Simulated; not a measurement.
# Y3Ga3Mg3, PBE: a self-consistent calculation at fixed positions

Program: an electronic-structure code (development build), plane waves with its own PAW datasets. The cell is disordered. It was generated, and needn't be a real material.

## Input

Lengths are in Å, energies in eV and positions fractional. Keys for the starting density, mixing and convergence are left out.

```yaml
crystal:
  lattice:
    - [5.717934, 0.424367, -0.745595]
    - [-1.001157, 6.632952, -1.031844]
    - [-0.193725, 0.230571, 5.914353]
  atoms:
    - { symbol: "Y", position: [0.623227, 0.310457, 0.73905] }
    - { symbol: "Y", position: [0.564026, 0.827448, 0.48917] }
    - { symbol: "Y", position: [0.244284, 0.188016, 0.232544] }
    - { symbol: Ga, position: [0.033464, 0.66662, 0.61865] }
    - { symbol: Ga, position: [0.168207, 0.062501, 0.693022] }
    - { symbol: Ga, position: [0.130551, 0.609914, 0.209677] }
    - { symbol: Mg, position: [0.872118, 0.860851, 0.975002] }
    - { symbol: Mg, position: [0.387391, 0.80864, 0.95829] }
    - { symbol: Mg, position: [0.726771, 0.425533, 0.269186] }
kpoints:
  mp_grid: { grid: [3, 3, 3], shift: [0.5, 0.5, 0.5] }
magnetization:
  spin_polarized: false
scf:
  occupations: { method: fermi_dirac }
  lower_state_search: "off"
hamiltonian:
  pseudopotentials: { kind: paw }
  xc: pbe
basis:
  ecutwfc: 420
```

## Result

- Free energy: -28666.6849 eV per cell, -3185.1872 eV per atom (its zero depends on the PAW datasets)
- Energy extrapolated to zero smearing: -28666.5776 eV per cell
- Valence electrons: 102
- k-points at the start of the run: 14
- Spin: not polarised

Electrons near each atom are the smooth valence density's integral over a sphere (radii in Å: Y 1.40, Ga 1.40, Mg 1.40). The spheres may overlap, only waves up to 11 Å⁻¹ are summed, and the values aren't ionic charges.

| Atom | Electrons |
|---|---|
| Y 1 | 8.77 |
| Y 2 | 8.90 |
| Y 3 | 8.86 |
| Ga 4 | 12.04 |
| Ga 5 | 11.99 |
| Ga 6 | 12.06 |
| Mg 7 | 9.02 |
| Mg 8 | 9.13 |
| Mg 9 | 9.02 |

Long-wave Fourier components of the smooth valence density, as its integral over the cell times exp(-iG·r), in electrons:

| h k l | d, Å | Re | Im |
|---|---|---|---|
| 0 1 0 | 6.729 | 1.24 | 15.9 |
| 0 0 1 | 5.806 | -1.75 | 1.83 |
| 1 0 0 | 5.694 | 9.24 | -10.9 |
| 0 1 -1 | 4.680 | 6.46 | -13.5 |
| 1 -1 0 | 4.512 | -7.69 | -19.9 |
| 1 0 -1 | 4.450 | 0.34 | -1.87 |
| 1 1 0 | 4.198 | -1.75 | -0.65 |
| 0 1 1 | 4.157 | 2.34 | 20.4 |
| 1 1 -1 | 3.771 | 5.30 | -3.89 |
| 1 0 1 | 3.765 | -1.32 | -0.34 |
| 1 -1 -1 | 3.654 | -5.70 | -0.35 |
| 1 -1 1 | 3.478 | 9.98 | 12.0 |
| 0 2 0 | 3.364 | -10.3 | -1.67 |
| 1 1 1 | 3.123 | 7.75 | 9.30 |

This state isn't known to be the ground state.
